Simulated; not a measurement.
# Co5Th, PBE: a self-consistent calculation at fixed positions

Program: an electronic-structure code (development build), plane waves with its own PAW datasets. The cell is a known structure type with other elements put in, then strained and with its atoms displaced. It was generated, and needn't be a real material.

## Input

Lengths are in Å, energies in eV and positions fractional. Keys for the starting density, mixing and convergence are left out.

```yaml
crystal:
  lattice:
    - [5.063328, -0.1068, -0.050946]
    - [-2.624156, 4.46299, 0.028634]
    - [-0.041102, 0.002944, 3.995403]
  atoms:
    - { symbol: Co, position: [0.331497, 0.664556, 0.004839] }
    - { symbol: Co, position: [0.663406, 0.322226, 0.991563] }
    - { symbol: Co, position: [0.483798, 0.992733, 0.503429] }
    - { symbol: Co, position: [0.495847, 0.497873, 0.525304] }
    - { symbol: Co, position: [0.997799, 0.489082, 0.508267] }
    - { symbol: Th, position: [0.004151, 0.998411, 0.994668] }
kpoints:
  mp_grid: { grid: [4, 4, 5], shift: [0.0, 0.0, 0.0] }
magnetization:
  spin_polarized: false
scf:
  occupations: { method: fermi_dirac }
  lower_state_search: "off"
hamiltonian:
  pseudopotentials: { kind: paw }
  xc: pbe
basis:
  ecutwfc: 420
```

## Result

- Free energy: -38864.7010 eV per cell, -6477.4502 eV per atom (its zero depends on the PAW datasets)
- Energy extrapolated to zero smearing: -38864.4675 eV per cell
- Valence electrons: 97
- k-points at the start of the run: 42
- Spin: not polarised

Electrons near each atom are the smooth valence density's integral over a sphere (radii in Å: Co 1.39, Th 1.40). The spheres may overlap, only waves up to 11 Å⁻¹ are summed, and the values aren't ionic charges.

| Atom | Electrons |
|---|---|
| Co 1 | 16.88 |
| Co 2 | 16.87 |
| Co 3 | 16.85 |
| Co 4 | 16.82 |
| Co 5 | 16.85 |
| Th 6 | 8.62 |

Long-wave Fourier components of the smooth valence density, as its integral over the cell times exp(-iG·r), in electrons:

| h k l | d, Å | Re | Im |
|---|---|---|---|
| 1 -1 0 | 4.470 | -23.0 | 0.30 |
| 0 1 0 | 4.407 | -21.7 | -1.05 |
| 1 0 0 | 4.310 | -22.5 | -2.08 |
| 0 0 1 | 3.995 | -7.86 | 3.84 |
| 1 -1 -1 | 3.006 | 2.58 | -0.97 |
| 0 1 1 | 2.961 | 5.15 | -2.34 |
| 0 1 -1 | 2.958 | 3.17 | 2.34 |
| 1 0 -1 | 2.955 | 4.22 | 2.75 |
| 1 -1 1 | 2.952 | 4.14 | 1.09 |
| 1 0 1 | 2.905 | 2.43 | -0.52 |
| 1 -2 0 | 2.588 | 14.0 | -3.21 |
| 2 -1 0 | 2.530 | 13.7 | 1.44 |
| 1 1 0 | 2.495 | 13.7 | -0.88 |
| 2 -2 0 | 2.235 | 23.2 | 0.67 |

This state isn't known to be the ground state.
